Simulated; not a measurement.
# Ca2O10RbTa3, r2SCAN: a self-consistent calculation at fixed positions

Program: an electronic-structure code (development build), plane waves with its own PAW datasets. The cell is strained, with displaced atoms. It was generated, and needn't be a real material.

## Input

Lengths are in Å, energies in eV and positions fractional. Keys for the starting density, mixing and convergence are left out.

```yaml
crystal:
  lattice:
    - [4.00902, 0.045686, -0.06846]
    - [0.045686, 3.879066, -0.08437]
    - [-0.267004, -0.329055, 15.804375]
  atoms:
    - { symbol: Ca, position: [0.496524, 0.495191, 0.14646] }
    - { symbol: Ca, position: [0.50521, 0.506408, 0.856658] }
    - { symbol: O, position: [0.980189, 0.987719, 0.402898] }
    - { symbol: O, position: [0.010941, 0.006353, 0.597744] }
    - { symbol: O, position: [0.002217, 0.514742, 0.263539] }
    - { symbol: O, position: [0.486521, 0.995092, 0.265013] }
    - { symbol: O, position: [0.009549, 0.509468, 0.736436] }
    - { symbol: O, position: [0.509874, 0.996147, 0.736412] }
    - { symbol: O, position: [0.996621, 0.506841, 0.996073] }
    - { symbol: O, position: [0.498564, 0.992693, 0.000526] }
    - { symbol: O, position: [0.991096, 0.993056, 0.120032] }
    - { symbol: O, position: [0.000375, 0.017677, 0.878307] }
    - { symbol: Rb, position: [0.496058, 0.507442, 0.504542] }
    - { symbol: Ta, position: [0.985677, 0.990267, 0.999635] }
    - { symbol: Ta, position: [0.991633, 0.997339, 0.281606] }
    - { symbol: Ta, position: [0.003188, 0.009781, 0.718399] }
kpoints:
  mp_grid: { grid: [5, 5, 2], shift: [0.0, 0.0, 0.0] }
magnetization:
  spin_polarized: false
scf:
  occupations: { method: fermi_dirac }
  lower_state_search: "off"
hamiltonian:
  pseudopotentials: { kind: paw }
  xc: r2scan
basis:
  ecutwfc: 500
```

## Result

- Free energy: -42462.0126 eV per cell, -2653.8758 eV per atom (its zero depends on the PAW datasets)
- Energy extrapolated to zero smearing: -42462.0126 eV per cell
- Valence electrons: 128
- k-points at the start of the run: 26
- Spin: not polarised

Electrons near each atom are the smooth valence density's integral over a sphere (radii in Å: Ca 1.40, O 0.95, Rb 1.40, Ta 1.40). The spheres may overlap, only waves up to 11 Å⁻¹ are summed, and the values aren't ionic charges.

| Atom | Electrons |
|---|---|
| Ca 1 | 8.25 |
| Ca 2 | 8.25 |
| O 3 | 5.60 |
| O 4 | 5.62 |
| O 5 | 5.85 |
| O 6 | 5.78 |
| O 7 | 5.84 |
| O 8 | 5.78 |
| O 9 | 5.88 |
| O 10 | 5.81 |
| O 11 | 5.76 |
| O 12 | 5.75 |
| Rb 13 | 7.44 |
| Ta 14 | 12.22 |
| Ta 15 | 11.73 |
| Ta 16 | 11.70 |

Long-wave Fourier components of the smooth valence density, as its integral over the cell times exp(-iG·r), in electrons:

| h k l | d, Å | Re | Im |
|---|---|---|---|
| 0 0 1 | 15.787 | 19.4 | 0.37 |
| 0 0 2 | 7.893 | -12.9 | 0.05 |
| 0 0 3 | 5.262 | 12.6 | 1.25 |
| 1 0 0 | 4.006 | 26.7 | 1.10 |
| 0 0 4 | 3.947 | 24.9 | 0.04 |
| 1 0 -1 | 3.915 | 0.79 | 0.80 |
| 0 1 0 | 3.876 | 26.3 | 1.86 |
| 1 0 1 | 3.853 | 1.85 | 1.10 |
| 0 1 -1 | 3.801 | -0.20 | 0.51 |
| 0 1 1 | 3.728 | 2.45 | 0.14 |
| 1 0 -2 | 3.622 | -3.36 | 0.56 |
| 0 1 -2 | 3.538 | -3.81 | 0.45 |
| 1 0 2 | 3.526 | -5.41 | 1.40 |
| 0 1 2 | 3.423 | -4.55 | 0.48 |

This state isn't known to be the ground state.
